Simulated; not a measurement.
# Al2HSiNa2, a composed functional: a self-consistent calculation at fixed positions

Program: an electronic-structure code (development build), plane waves with its own PAW datasets. The cell is a crystal's, with a point defect. It was generated, and needn't be a real material.

## Input

Lengths are in Å, energies in eV and positions fractional. Keys for the starting density, mixing and convergence are left out.

```yaml
crystal:
  lattice:
    - [4.067148, -0.011773, 0.084538]
    - [-0.011773, 4.056027, -0.016173]
    - [0.15086, -0.028861, 7.304861]
  atoms:
    - { symbol: Al, position: [0.757029, 0.211121, 0.986482] }
    - { symbol: Al, position: [0.235248, 0.719905, 0.993195] }
    - { symbol: H, position: [0.253209, 0.265006, 0.213212] }
    - { symbol: Si, position: [0.728486, 0.757732, 0.792577] }
    - { symbol: Na, position: [0.247392, 0.250795, 0.621105] }
    - { symbol: Na, position: [0.74562, 0.751174, 0.385948] }
kpoints:
  mp_grid: { grid: [5, 5, 3], shift: [0.0, 0.0, 0.0] }
magnetization:
  spin_polarized: false
scf:
  occupations: { method: fermi_dirac }
  lower_state_search: "off"
hamiltonian:
  pseudopotentials: { kind: paw }
  xc:
    exchange: { pbe: { weight: 1.0, kappa: 1.063, mu: 0.2236 } }
    correlation: pbe
total_charge: -1
basis:
  ecutwfc: 420
```

## Result

- Free energy: -4703.0082 eV per cell, -783.8347 eV per atom (its zero depends on the PAW datasets)
- Energy extrapolated to zero smearing: -4702.9670 eV per cell
- Valence electrons: 30
- k-points at the start of the run: 38
- Spin: not polarised

Electrons near each atom are the smooth valence density's integral over a sphere (radii in Å: Al 1.40, H 0.66, Si 1.40, Na 1.40). The spheres may overlap, only waves up to 11 Å⁻¹ are summed, and the values aren't ionic charges.

| Atom | Electrons |
|---|---|
| Al 1 | 2.19 |
| Al 2 | 2.14 |
| H 3 | 0.53 |
| Si 4 | 3.52 |
| Na 5 | 8.35 |
| Na 6 | 8.31 |

Long-wave Fourier components of the smooth valence density, as its integral over the cell times exp(-iG·r), in electrons:

| h k l | d, Å | Re | Im |
|---|---|---|---|
| 0 0 1 | 7.300 | -6.62 | 2.81 |
| 1 0 0 | 4.064 | -0.19 | 1.20 |
| 0 1 0 | 4.056 | 0.12 | 1.22 |
| 0 0 2 | 3.650 | 0.91 | 0.69 |
| 1 0 1 | 3.615 | 7.23 | 0.04 |
| 0 1 -1 | 3.557 | -7.10 | -0.06 |
| 0 1 1 | 3.534 | 7.23 | 0.15 |
| 1 0 -1 | 3.490 | -6.96 | 0.03 |
| 1 -1 0 | 2.879 | 13.9 | 0.78 |
| 1 1 0 | 2.863 | -13.9 | -0.01 |
| 1 0 2 | 2.773 | -13.3 | 0.14 |
| 0 1 -2 | 2.724 | 13.3 | 0.38 |
| 1 -1 1 | 2.711 | -9.62 | 0.17 |
| 0 1 2 | 2.703 | -13.2 | 0.70 |

This state isn't known to be the ground state.
